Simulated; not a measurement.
# IC3K, Hartree-Fock: a self-consistent calculation at fixed positions

Program: an electronic-structure code (development build), plane waves with its own PAW datasets. The cell is a known structure type with other elements put in, at an estimated volume. It was generated, and needn't be a real material.

## Input

Lengths are in Å, energies in eV and positions fractional. Keys for the starting density, mixing and convergence are left out.

```yaml
crystal:
  lattice:
    - [3.207733, 1.851981, 2.67301]
    - [-3.207733, 1.851981, 2.67301]
    - [0.0, -3.703972, 2.67301]
  atoms:
    - { symbol: I, position: [0.5, 0.5, 0.5] }
    - { symbol: C, position: [0.5442, 0.1072, 0.5442] }
    - { symbol: C, position: [0.5442, 0.5442, 0.1072] }
    - { symbol: C, position: [0.1072, 0.5442, 0.5442] }
    - { symbol: K, position: [0.0093, 0.0093, 0.0093] }
kpoints:
  mp_grid: { grid: [2, 2, 2], shift: [0, 0, 0] }
magnetization:
  spin_polarized: false
scf:
  occupations: { method: fermi_dirac, width: 0.1174 }
hamiltonian:
  pseudopotentials: { kind: paw }
  xc: hf
basis:
  ecutwfc: 420
```

## Result

The hybrid ran on the mesh above. Its free energy and density were then corrected to a 4×4×4 mesh, by adding the change that a PBE run showed between the two meshes.

- Free energy: -9683.9537 eV per cell, -1936.7907 eV per atom (its zero depends on the PAW datasets)
- Valence electrons: 38
- k-points at the start of the run: 4
- Spin: not polarised

Electrons near each atom are the smooth valence density's integral over a sphere (radii in Å: I 1.40, C 1.06, K 1.40). The spheres may overlap, only waves up to 11 Å⁻¹ are summed, and the values aren't ionic charges.

| Atom | Electrons |
|---|---|
| I 1 | 16.21 |
| C 2 | 3.64 |
| C 3 | 3.64 |
| C 4 | 3.64 |
| K 5 | 7.84 |

Long-wave Fourier components of the smooth valence density, as its integral over the cell times exp(-iG·r), in electrons:

| h k l | d, Å | Re | Im |
|---|---|---|---|
| 1 0 0 | 4.567 | -9.83 | -0.59 |
| 0 0 1 | 4.567 | -9.83 | -0.59 |
| 0 1 0 | 4.567 | -9.83 | -0.59 |
| 1 0 1 | 3.251 | 15.1 | 2.10 |
| 0 1 1 | 3.251 | 15.1 | 2.10 |
| 1 1 0 | 3.251 | 15.1 | 2.10 |
| 0 1 -1 | 3.208 | 13.6 | 0.00 |
| 1 0 -1 | 3.208 | 13.6 | 0.00 |
| 1 -1 0 | 3.208 | 13.6 | 0.00 |
| 1 1 1 | 2.673 | -2.26 | -6.61 |
| 1 -1 1 | 2.625 | 0.44 | -2.30 |
| 1 -1 -1 | 2.625 | 0.44 | 2.30 |
| 1 1 -1 | 2.625 | 0.44 | -2.30 |
| 2 0 0 | 2.284 | 14.2 | -3.43 |

A later search on this cell and these settings reached a lower state, so the state above isn't the ground state.
